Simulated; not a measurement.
# Se4Eu2, BLYP with spin-orbit coupling: a self-consistent calculation at fixed positions

Program: an electronic-structure code (development build), plane waves with its own PAW datasets. The cell is a known structure type with other elements put in, at an estimated volume. It was generated, and needn't be a real material.

## Input

Lengths are in Å, energies in eV and positions fractional. Keys for the starting density, mixing and convergence are left out.

```yaml
crystal:
  lattice:
    - [4.248318, 0.0, 0.0]
    - [0.0, 4.248318, 0.0]
    - [0.0, 0.0, 8.667607]
  atoms:
    - { symbol: Se, position: [0.0, 0.0, 0.0] }
    - { symbol: Se, position: [0.5, 0.5, 0.0] }
    - { symbol: Se, position: [0.5, 0.0, 0.63] }
    - { symbol: Se, position: [0.0, 0.5, 0.37] }
    - { symbol: Eu, position: [0.5, 0.0, 0.27], spin: 7, spin_axis: [0.0, 0.0, 1.0] }
    - { symbol: Eu, position: [0.0, 0.5, 0.73], spin: 7, spin_axis: [0.0, 0.0, 1.0] }
kpoints:
  mp_grid: { grid: [4, 4, 2], shift: [0.0, 0.0, 0.5] }
magnetization:
  noncollinear: true
  spin_orbit: true
scf:
  occupations: { method: fermi_dirac }
hamiltonian:
  pseudopotentials: { kind: paw_fr }
  xc: blyp
basis:
  ecutwfc: 420
```

## Result

- Free energy: -39523.4097 eV per cell, -6587.2350 eV per atom (its zero depends on the PAW datasets)
- Energy extrapolated to zero smearing: -39523.2625 eV per cell
- Valence electrons: 98
- k-points at the start of the run: 6
- Spin: spinor wavefunctions
- Total spin moment of the cell: about (0.0, 0.0, 12.7) μB

Electrons near each atom are the smooth valence density's integral over a sphere (radii in Å: Se 1.40, Eu 1.40). The spheres may overlap, only waves up to 11 Å⁻¹ are summed, and the values aren't ionic charges. The spin moments are the program's own, under a smooth weight round each atom that overlaps its neighbours', so an atom can show some of a neighbour's spin and they needn't add up to the total.

| Atom | Electrons | Spin moment (x, y, z), μB |
|---|---|---|
| Se 1 | 14.87 | 0.00, 0.00, -0.02 |
| Se 2 | 14.87 | 0.00, 0.00, -0.02 |
| Se 3 | 15.05 | 0.00, 0.00, -0.10 |
| Se 4 | 15.05 | 0.00, 0.00, -0.10 |
| Eu 5 | 14.70 | 0.00, 0.00, 6.13 |
| Eu 6 | 14.70 | 0.00, 0.00, 6.13 |

Long-wave Fourier components of the smooth valence density, as the integral over the cell of the density times exp(-iG·r), in electrons:

| h k l | d, Å | Re | Im |
|---|---|---|---|
| 0 0 1 | 8.668 | 5.53 | 0.00 |
| 0 0 2 | 4.334 | 0.36 | 0.00 |
| 0 1 1 | 3.815 | 0.00 | -4.60 |
| 0 1 -1 | 3.815 | 0.00 | 4.60 |
| 1 0 1 | 3.815 | 0.00 | 4.60 |
| 1 0 -1 | 3.815 | 0.00 | -4.60 |
| 0 1 2 | 3.034 | 0.00 | -17.2 |
| 0 1 -2 | 3.034 | 0.00 | 17.2 |
| 1 0 2 | 3.034 | 0.00 | 17.2 |
| 1 0 -2 | 3.034 | 0.00 | -17.2 |
| 1 1 0 | 3.004 | -19.4 | 0.00 |
| 1 -1 0 | 3.004 | -19.4 | 0.00 |
| 0 0 3 | 2.889 | 44.2 | 0.00 |
| 1 1 1 | 2.838 | 37.7 | 0.00 |

This state isn't known to be the ground state.
